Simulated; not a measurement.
# Mg4Tl4, r2SCAN: a self-consistent calculation at fixed positions

Program: an electronic-structure code (development build), plane waves with its own PAW datasets. The cell is strained, with displaced atoms. It was generated, and needn't be a real material.

## Input

Lengths are in Å, energies in eV and positions fractional. Keys for the starting density, mixing and convergence are left out.

```yaml
crystal:
  lattice:
    - [3.669213, 3.679513, -3.651218]
    - [-3.64768, 3.650734, 3.643972]
    - [3.784931, 0.007144, 3.77408]
  atoms:
    - { symbol: Mg, position: [0.049437, 0.003648, 0.01215] }
    - { symbol: Mg, position: [0.483675, 0.444491, 0.055178] }
    - { symbol: Mg, position: [0.718857, 0.260785, 0.486044] }
    - { symbol: Mg, position: [0.251232, 0.71572, 0.49894] }
    - { symbol: Tl, position: [0.275596, 0.235816, 0.497752] }
    - { symbol: Tl, position: [0.750464, 0.753004, 0.506632] }
    - { symbol: Tl, position: [0.48713, 0.058253, 0.087686] }
    - { symbol: Tl, position: [0.991672, 0.525324, 0.008666] }
kpoints:
  mp_grid: { grid: [3, 3, 4], shift: [0.5, 0.0, 0.5] }
magnetization:
  spin_polarized: false
scf:
  occupations: { method: gaussian, width: 0.0121 }
  lower_state_search: "off"
hamiltonian:
  pseudopotentials: { kind: paw }
  xc: r2scan
basis:
  ecutwfc: 500
```

## Result

- Free energy: -53538.4553 eV per cell, -6692.3069 eV per atom (its zero depends on the PAW datasets)
- Energy extrapolated to zero smearing: -53538.4549 eV per cell
- Valence electrons: 92
- k-points at the start of the run: 18
- Spin: not polarised

Electrons near each atom are the smooth valence density's integral over a sphere (radii in Å: Mg 1.40, Tl 1.40). The spheres may overlap, only waves up to 11 Å⁻¹ are summed, and the values aren't ionic charges.

| Atom | Electrons |
|---|---|
| Mg 1 | 8.81 |
| Mg 2 | 8.97 |
| Mg 3 | 8.87 |
| Mg 4 | 8.74 |
| Tl 5 | 11.42 |
| Tl 6 | 11.31 |
| Tl 7 | 11.52 |
| Tl 8 | 11.33 |

Long-wave Fourier components of the smooth valence density, as its integral over the cell times exp(-iG·r), in electrons:

| h k l | d, Å | Re | Im |
|---|---|---|---|
| 1 0 0 | 5.994 | -3.88 | -3.96 |
| 0 1 0 | 5.963 | -1.37 | -5.57 |
| 0 0 1 | 5.345 | -2.03 | -10.2 |
| 1 -1 0 | 5.166 | 0.82 | -13.9 |
| 1 0 1 | 3.997 | 3.75 | 3.17 |
| 1 0 -1 | 3.982 | 5.07 | -9.69 |
| 0 1 1 | 3.981 | -3.18 | -5.79 |
| 0 1 -1 | 3.979 | 4.13 | -2.07 |
| 1 -1 1 | 3.720 | -5.28 | -4.31 |
| 1 -1 -1 | 3.709 | 0.83 | -8.93 |
| 1 1 0 | 3.665 | -3.95 | 7.46 |
| 2 -1 0 | 3.124 | -0.06 | -0.10 |
| 1 -2 0 | 3.111 | 10.8 | -1.13 |
| 1 1 1 | 3.026 | 2.09 | 0.28 |

This state isn't known to be the ground state.
